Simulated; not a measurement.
# NpO2, PBEsol +U with spin-orbit coupling: a self-consistent calculation at fixed positions

Program: an electronic-structure code (development build), plane waves with its own PAW datasets. The cell is a known structure type with other elements put in, at an estimated volume, with no exact symmetry. It was generated, and needn't be a real material.

## Input

Lengths are in Å, energies in eV and positions fractional. Keys for the starting density, mixing and convergence are left out.

```yaml
crystal:
  lattice:
    - [0.0, 2.72137278, 2.72137278]
    - [2.72137278, 0.0, 2.72137278]
    - [2.72137278, 2.72137278, 0.0]
  atoms:
    - { symbol: Np, position: [0.030213376, 0.983052588, 0.983127981] }
    - { symbol: O, position: [0.258272689, 0.2316618, 0.27063292] }
    - { symbol: O, position: [0.734095577, 0.766306692, 0.722583119] }
kpoints:
  mp_grid: { grid: [6, 6, 6], shift: [0.0, 0.0, 0.0] }
magnetization:
  noncollinear: true
  spin_orbit: true
scf:
  occupations: { method: fermi_dirac }
hamiltonian:
  pseudopotentials: { kind: paw_fr }
  xc: pbesol
  hubbard:
    projectors: all-electron-ortho-atomic
    sites: [{ species: Np, l: f, u_eff: 3.01 }]
basis:
  ecutwfc: 420
```

## Result

- Free energy: -15589.1215 eV per cell, -5196.3738 eV per atom (its zero depends on the PAW datasets)
- Energy extrapolated to zero smearing: -15589.0760 eV per cell
- Valence electrons: 27
- k-points at the start of the run: 112
- Spin: spinor wavefunctions, with every site's spin moment under 0.01 μB

Electrons near each atom are the smooth valence density's integral over a sphere (radii in Å: Np 1.40, O 0.95). The spheres may overlap, only waves up to 11 Å⁻¹ are summed, and the values aren't ionic charges.

| Atom | Electrons |
|---|---|
| Np 1 | 12.07 |
| O 2 | 5.72 |
| O 3 | 5.72 |

Eigenvalues of the Hubbard occupation matrices (spin and orbital together):

- Np 1 5f: 0.04 0.04 0.04 0.04 0.04 0.04 0.05 0.05 0.14 0.14 0.58 0.58 0.98 0.98

Long-wave Fourier components of the smooth valence density, as the integral over the cell of the density times exp(-iG·r), in electrons:

| h k l | d, Å | Re | Im |
|---|---|---|---|
| 0 0 1 | 3.142 | 5.48 | 0.70 |
| 0 1 0 | 3.142 | 7.90 | 0.74 |
| 1 0 0 | 3.142 | 6.09 | -1.31 |
| 1 1 1 | 3.142 | 8.02 | 0.21 |
| 0 1 1 | 2.721 | -2.96 | 0.96 |
| 1 0 1 | 2.721 | -2.65 | -0.85 |
| 1 1 0 | 2.721 | -2.86 | -0.73 |
| 0 1 -1 | 1.924 | 8.09 | -0.08 |
| 1 0 -1 | 1.924 | 8.16 | -0.72 |
| 1 1 2 | 1.924 | 8.03 | 0.73 |
| 1 -1 0 | 1.924 | 8.06 | -0.64 |
| 1 2 1 | 1.924 | 8.22 | 0.66 |
| 2 1 1 | 1.924 | 8.11 | 0.01 |
| 0 1 2 | 1.641 | 2.17 | 0.48 |

A later search on this cell and these settings reached a lower state, so the state above isn't the ground state. An open f shell has many self-consistent states, and a run often ends in a higher one.
